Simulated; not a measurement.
# Ti2Si2Re2, a composed functional +U: a self-consistent calculation at fixed positions

Program: an electronic-structure code (development build), plane waves with its own PAW datasets. The cell is a known structure type with other elements put in, at an estimated volume. It was generated, and needn't be a real material.

## Input

Lengths are in Å, energies in eV and positions fractional. Keys for the starting density, mixing and convergence are left out.

```yaml
crystal:
  lattice:
    - [3.678096, 0.0, 0.0]
    - [0.0, 3.678096, 0.0]
    - [0.0, 0.0, 6.922572]
  atoms:
    - { symbol: Ti, position: [0.75, 0.25, 0.0] }
    - { symbol: Ti, position: [0.25, 0.75, 0.0] }
    - { symbol: Si, position: [0.25, 0.25, 0.2324] }
    - { symbol: Si, position: [0.75, 0.75, 0.7676] }
    - { symbol: Re, position: [0.25, 0.25, 0.6519] }
    - { symbol: Re, position: [0.75, 0.75, 0.3481] }
kpoints:
  mp_grid: { grid: [5, 5, 3], shift: [0.5, 0.5, 0.0] }
magnetization:
  spin_polarized: false
scf:
  occupations: { method: fermi_dirac }
  lower_state_search: "off"
hamiltonian:
  pseudopotentials: { kind: paw }
  xc: { exchange: slater, correlation: lda }
  hubbard: { projectors: atomic, sites: [{ species: Ti, l: d, u_eff: 4.24 }] }
basis:
  ecutwfc: 420
```

## Result

- Free energy: -27321.8938 eV per cell, -4553.6490 eV per atom (its zero depends on the PAW datasets)
- Energy extrapolated to zero smearing: -27321.7923 eV per cell
- Valence electrons: 62
- k-points at the start of the run: 12
- Spin: not polarised

Electrons near each atom are the smooth valence density's integral over a sphere (radii in Å: Ti 1.40, Si 1.40, Re 1.40). The spheres may overlap, only waves up to 11 Å⁻¹ are summed, and the values aren't ionic charges.

| Atom | Electrons |
|---|---|
| Ti 1 | 11.55 |
| Ti 2 | 11.55 |
| Si 3 | 3.82 |
| Si 4 | 3.82 |
| Re 5 | 13.32 |
| Re 6 | 13.32 |

Eigenvalues of the Hubbard occupation matrices (for one spin):

- Ti 1 3d: 0.37 0.39 0.45 0.45 0.62
- Ti 2 3d: 0.37 0.39 0.45 0.45 0.62

Long-wave Fourier components of the smooth valence density, as its integral over the cell times exp(-iG·r), in electrons:

| h k l | d, Å | Re | Im |
|---|---|---|---|
| 0 0 1 | 6.923 | 7.01 | 0.00 |
| 0 0 2 | 3.461 | 7.09 | 0.00 |
| 0 1 1 | 3.248 | 11.9 | 0.00 |
| 0 1 -1 | 3.248 | -11.9 | 0.00 |
| 1 0 1 | 3.248 | 11.9 | 0.00 |
| 1 0 -1 | 3.248 | -11.9 | 0.00 |
| 1 1 0 | 2.601 | -2.19 | 0.00 |
| 1 -1 0 | 2.601 | 2.19 | 0.00 |
| 0 1 2 | 2.521 | -12.7 | 0.00 |
| 0 1 -2 | 2.521 | 12.7 | 0.00 |
| 1 0 2 | 2.521 | -12.7 | 0.00 |
| 1 0 -2 | 2.521 | 12.7 | 0.00 |
| 1 1 1 | 2.435 | 19.1 | 0.00 |
| 1 1 -1 | 2.435 | 19.1 | 0.00 |

This state isn't known to be the ground state.
